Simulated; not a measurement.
# Sm2Al4, PBE: a self-consistent calculation at fixed positions

Program: an electronic-structure code (development build), plane waves with its own PAW datasets. The cell is a known structure type with other elements put in, then strained and with its atoms displaced. It was generated, and needn't be a real material.

## Input

Lengths are in Å, energies in eV and positions fractional. Keys for the starting density, mixing and convergence are left out.

```yaml
crystal:
  lattice:
    - [-0.001911, 4.077519, 4.076481]
    - [4.07383, 4.0e-05, 4.07453]
    - [4.072877, 4.074615, 0.000993]
  atoms:
    - { symbol: Sm, position: [0.168859, 0.089858, 0.139795] }
    - { symbol: Sm, position: [0.922475, 0.847335, 0.813386] }
    - { symbol: Al, position: [0.510558, 0.481895, 0.556821] }
    - { symbol: Al, position: [0.989691, 0.524803, 0.534036] }
    - { symbol: Al, position: [0.51226, 0.630298, 0.951384] }
    - { symbol: Al, position: [0.537721, 0.98907, 0.471459] }
kpoints:
  mp_grid: { grid: [4, 4, 4], shift: [0.0, 0.0, 0.0] }
magnetization:
  spin_polarized: false
scf:
  occupations: { method: fermi_dirac, width: 0.039 }
  lower_state_search: "off"
hamiltonian:
  pseudopotentials: { kind: paw }
  xc: pbe
basis:
  ecutwfc: 420
```

## Result

- Free energy: -18630.6931 eV per cell, -3105.1155 eV per atom (its zero depends on the PAW datasets)
- Energy extrapolated to zero smearing: -18630.5549 eV per cell
- Valence electrons: 44
- k-points at the start of the run: 36
- Spin: not polarised

Electrons near each atom are the smooth valence density's integral over a sphere (radii in Å: Sm 1.40, Al 1.40). The spheres may overlap, only waves up to 11 Å⁻¹ are summed, and the values aren't ionic charges.

| Atom | Electrons |
|---|---|
| Sm 1 | 13.77 |
| Sm 2 | 13.83 |
| Al 3 | 2.01 |
| Al 4 | 2.09 |
| Al 5 | 2.21 |
| Al 6 | 2.08 |

Long-wave Fourier components of the smooth valence density, as the integral over the cell of the density times exp(-iG·r), in electrons:

| h k l | d, Å | Re | Im |
|---|---|---|---|
| 1 0 0 | 4.708 | 13.3 | -4.18 |
| 1 1 1 | 4.705 | -17.2 | -2.12 |
| 0 1 0 | 4.705 | 14.4 | 4.88 |
| 0 0 1 | 4.704 | 9.20 | 3.00 |
| 1 0 1 | 4.076 | -5.14 | 0.01 |
| 1 1 0 | 4.075 | 0.29 | -0.69 |
| 0 1 1 | 4.074 | -4.45 | -2.09 |
| 2 1 1 | 2.883 | -15.7 | 3.77 |
| 1 -1 0 | 2.883 | 14.5 | -7.48 |
| 1 0 -1 | 2.882 | 14.5 | -6.79 |
| 1 2 1 | 2.881 | -15.2 | -3.60 |
| 0 1 -1 | 2.881 | 16.2 | 1.47 |
| 1 1 2 | 2.881 | -14.6 | -3.36 |
| 2 0 1 | 2.459 | -10.8 | 4.91 |

This state isn't known to be the ground state. Spin polarisation was switched off, and a magnetic state may lie much lower.
